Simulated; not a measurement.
# Bi4Zn4, PBE: a self-consistent calculation at fixed positions

Program: an electronic-structure code (development build), plane waves with its own PAW datasets. The cell is strained, with displaced atoms. It was generated, and needn't be a real material.

## Input

Lengths are in Å, energies in eV and positions fractional. Keys for the starting density, mixing and convergence are left out.

```yaml
crystal:
  lattice:
    - [6.831817, 3.939635, 0.00819]
    - [-2.277768, 3.940494, -0.006252]
    - [2.288666, 3.935147, 7.338213]
  atoms:
    - { symbol: Bi, position: [0.469237, 0.817937, 0.375683] }
    - { symbol: Bi, position: [0.996547, 0.322054, 0.389804] }
    - { symbol: Bi, position: [0.381366, 0.073527, 0.874203] }
    - { symbol: Bi, position: [0.929645, 0.580106, 0.876553] }
    - { symbol: Zn, position: [0.156227, 0.475574, 0.008815] }
    - { symbol: Zn, position: [0.66793, 0.99527, 0.996418] }
    - { symbol: Zn, position: [0.085461, 0.728761, 0.48648] }
    - { symbol: Zn, position: [0.590962, 0.265011, 0.489224] }
kpoints:
  mp_grid: { grid: [3, 4, 3], shift: [0.5, 0.0, 0.0] }
magnetization:
  spin_polarized: false
scf:
  occupations: { method: fermi_dirac }
  lower_state_search: "off"
hamiltonian:
  pseudopotentials: { kind: paw }
  xc: pbe
basis:
  ecutwfc: 420
```

## Result

- Free energy: -62859.8311 eV per cell, -7857.4789 eV per atom (its zero depends on the PAW datasets)
- Energy extrapolated to zero smearing: -62859.7211 eV per cell
- Valence electrons: 108
- k-points at the start of the run: 19
- Spin: not polarised

Electrons near each atom are the smooth valence density's integral over a sphere (radii in Å: Bi 1.40, Zn 1.40). The spheres may overlap, only waves up to 11 Å⁻¹ are summed, and the values aren't ionic charges.

| Atom | Electrons |
|---|---|
| Bi 1 | 12.83 |
| Bi 2 | 12.90 |
| Bi 3 | 12.81 |
| Bi 4 | 12.84 |
| Zn 5 | 11.26 |
| Zn 6 | 11.01 |
| Zn 7 | 11.29 |
| Zn 8 | 11.05 |

Long-wave Fourier components of the smooth valence density, as its integral over the cell times exp(-iG·r), in electrons:

| h k l | d, Å | Re | Im |
|---|---|---|---|
| 0 0 1 | 7.337 | -0.79 | -1.17 |
| 1 0 1 | 6.953 | 1.21 | 0.89 |
| 1 0 0 | 6.941 | 3.36 | -4.75 |
| 0 1 0 | 4.351 | -2.21 | -0.75 |
| 0 1 1 | 4.344 | 3.41 | 0.70 |
| 1 0 2 | 4.161 | 6.07 | 2.16 |
| 1 0 -1 | 4.153 | 1.07 | -1.58 |
| 1 -1 0 | 3.944 | -38.7 | 0.74 |
| 2 0 1 | 3.943 | -37.4 | 1.10 |
| 1 1 1 | 3.940 | -39.8 | 1.34 |
| 0 0 2 | 3.669 | 38.7 | 40.0 |
| 1 -1 1 | 3.479 | 23.3 | 9.80 |
| 2 0 2 | 3.476 | -16.2 | -6.70 |
| 1 1 0 | 3.473 | -25.4 | 10.8 |

This state isn't known to be the ground state.
